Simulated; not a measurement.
# Cs2Ag2Bi4, r2SCAN: a self-consistent calculation at fixed positions

Program: an electronic-structure code (development build), plane waves with its own PAW datasets. The cell is a known structure type with other elements put in, then strained and with its atoms displaced. It was generated, and needn't be a real material.

## Input

Lengths are in Å, energies in eV and positions fractional. Keys for the starting density, mixing and convergence are left out.

```yaml
crystal:
  lattice:
    - [0.041771, 4.526723, 0.04537]
    - [9.827927, -2.172548, -0.075451]
    - [0.031547, -0.058971, -6.024758]
  atoms:
    - { symbol: Cs, position: [0.622708, 0.173969, 0.752572] }
    - { symbol: Cs, position: [0.417812, 0.85924, 0.257578] }
    - { symbol: Ag, position: [0.150069, 0.409555, 0.278401] }
    - { symbol: Ag, position: [0.763534, 0.616316, 0.698296] }
    - { symbol: Bi, position: [0.902483, 0.849021, 0.762518] }
    - { symbol: Bi, position: [0.073045, 0.112313, 0.264392] }
    - { symbol: Bi, position: [0.200398, 0.459086, 0.753216] }
    - { symbol: Bi, position: [0.817592, 0.565737, 0.233491] }
kpoints:
  mp_grid: { grid: [4, 2, 3], shift: [0.5, 0.5, 0.5] }
magnetization:
  spin_polarized: false
scf:
  occupations: { method: cold, width: 0.0849 }
  lower_state_search: "off"
hamiltonian:
  pseudopotentials: { kind: paw }
  xc: r2scan
basis:
  ecutwfc: 500
```

## Result

- Free energy: -76221.1506 eV per cell, -9527.6438 eV per atom (its zero depends on the PAW datasets)
- Energy extrapolated to zero smearing: -76221.1502 eV per cell
- Valence electrons: 116
- k-points at the start of the run: 12
- Spin: not polarised

Electrons near each atom are the smooth valence density's integral over a sphere (radii in Å: Cs 1.40, Ag 1.40, Bi 1.40). The spheres may overlap, only waves up to 11 Å⁻¹ are summed, and the values aren't ionic charges.

| Atom | Electrons |
|---|---|
| Cs 1 | 6.72 |
| Cs 2 | 6.75 |
| Ag 3 | 18.21 |
| Ag 4 | 18.38 |
| Bi 5 | 12.98 |
| Bi 6 | 12.84 |
| Bi 7 | 12.86 |
| Bi 8 | 12.93 |

Long-wave Fourier components of the smooth valence density, as its integral over the cell times exp(-iG·r), in electrons:

| h k l | d, Å | Re | Im |
|---|---|---|---|
| 0 1 0 | 9.847 | -27.7 | 5.79 |
| 0 0 1 | 6.024 | -7.26 | -0.59 |
| 0 1 1 | 5.163 | -14.1 | -2.13 |
| 0 1 -1 | 5.114 | 23.2 | 1.41 |
| 0 2 0 | 4.924 | 20.0 | -3.73 |
| 1 0 0 | 4.429 | 28.7 | 4.94 |
| 1 -1 0 | 4.393 | 18.7 | 2.40 |
| 0 2 1 | 3.833 | 2.52 | -6.01 |
| 0 2 -1 | 3.792 | -4.70 | 11.9 |
| 1 1 0 | 3.759 | -31.9 | -2.28 |
| 1 -2 0 | 3.694 | -20.3 | -11.9 |
| 1 0 -1 | 3.598 | 20.0 | 7.29 |
| 1 -1 -1 | 3.587 | -16.6 | -8.42 |
| 1 0 1 | 3.539 | -22.7 | -8.85 |

This state isn't known to be the ground state.
